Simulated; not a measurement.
# SnVFe2, PBE: a self-consistent calculation at fixed positions

Program: an electronic-structure code (development build), plane waves with its own PAW datasets. The cell matches entry 1523356 of the Crystallography Open Database, at 1.007 times its volume per atom.

## Input

Lengths are in Å, energies in eV and positions fractional. Keys for the starting density, mixing and convergence are left out.

```yaml
crystal:
  lattice:
    - [0.0, 2.986396, 2.986396]
    - [2.986396, 0.0, 2.986396]
    - [2.986396, 2.986396, 0.0]
  atoms:
    - { symbol: Sn, position: [0.0, 0.0, 0.0] }
    - { symbol: V, position: [0.5, 0.5, 0.5] }
    - { symbol: Fe, position: [0.25, 0.25, 0.25] }
    - { symbol: Fe, position: [0.75, 0.75, 0.75] }
kpoints:
  mp_grid: { grid: [5, 5, 5], shift: [0.0, 0.0, 0.0] }
magnetization:
  spin_polarized: false
scf:
  occupations: { method: fermi_dirac }
  lower_state_search: "off"
hamiltonian:
  pseudopotentials: { kind: paw }
  xc: pbe
basis:
  ecutwfc: 420
```

## Result

- Free energy: -17897.5623 eV per cell, -4474.3906 eV per atom (its zero depends on the PAW datasets)
- Energy extrapolated to zero smearing: -17897.4634 eV per cell
- Valence electrons: 59
- k-points at the start of the run: 10
- Spin: not polarised

Electrons near each atom are the smooth valence density's integral over a sphere (radii in Å: Sn 1.40, V 1.40, Fe 1.40). The spheres may overlap, only waves up to 11 Å⁻¹ are summed, and the values aren't ionic charges.

| Atom | Electrons |
|---|---|
| Sn 1 | 12.75 |
| V 2 | 12.38 |
| Fe 3 | 16.06 |
| Fe 4 | 16.06 |

Long-wave Fourier components of the smooth valence density, as the integral over the cell of the density times exp(-iG·r), in electrons:

| h k l | d, Å | Re | Im |
|---|---|---|---|
| 0 0 1 | 3.448 | -0.03 | 0.00 |
| 0 1 0 | 3.448 | -0.03 | 0.00 |
| 1 0 0 | 3.448 | -0.03 | 0.00 |
| 1 1 1 | 3.448 | -0.03 | 0.00 |
| 0 1 1 | 2.986 | -6.51 | 0.00 |
| 1 0 1 | 2.986 | -6.51 | 0.00 |
| 1 1 0 | 2.986 | -6.51 | 0.00 |
| 0 1 -1 | 2.112 | 29.2 | 0.00 |
| 1 0 -1 | 2.112 | 29.2 | 0.00 |
| 1 1 2 | 2.112 | 29.2 | 0.00 |
| 1 2 1 | 2.112 | 29.2 | 0.00 |
| 1 -1 0 | 2.112 | 29.2 | 0.00 |
| 2 1 1 | 2.112 | 29.2 | 0.00 |
| 0 1 2 | 1.801 | -0.45 | 0.00 |

This state isn't known to be the ground state. Spin polarisation was switched off, and a magnetic state may lie much lower.
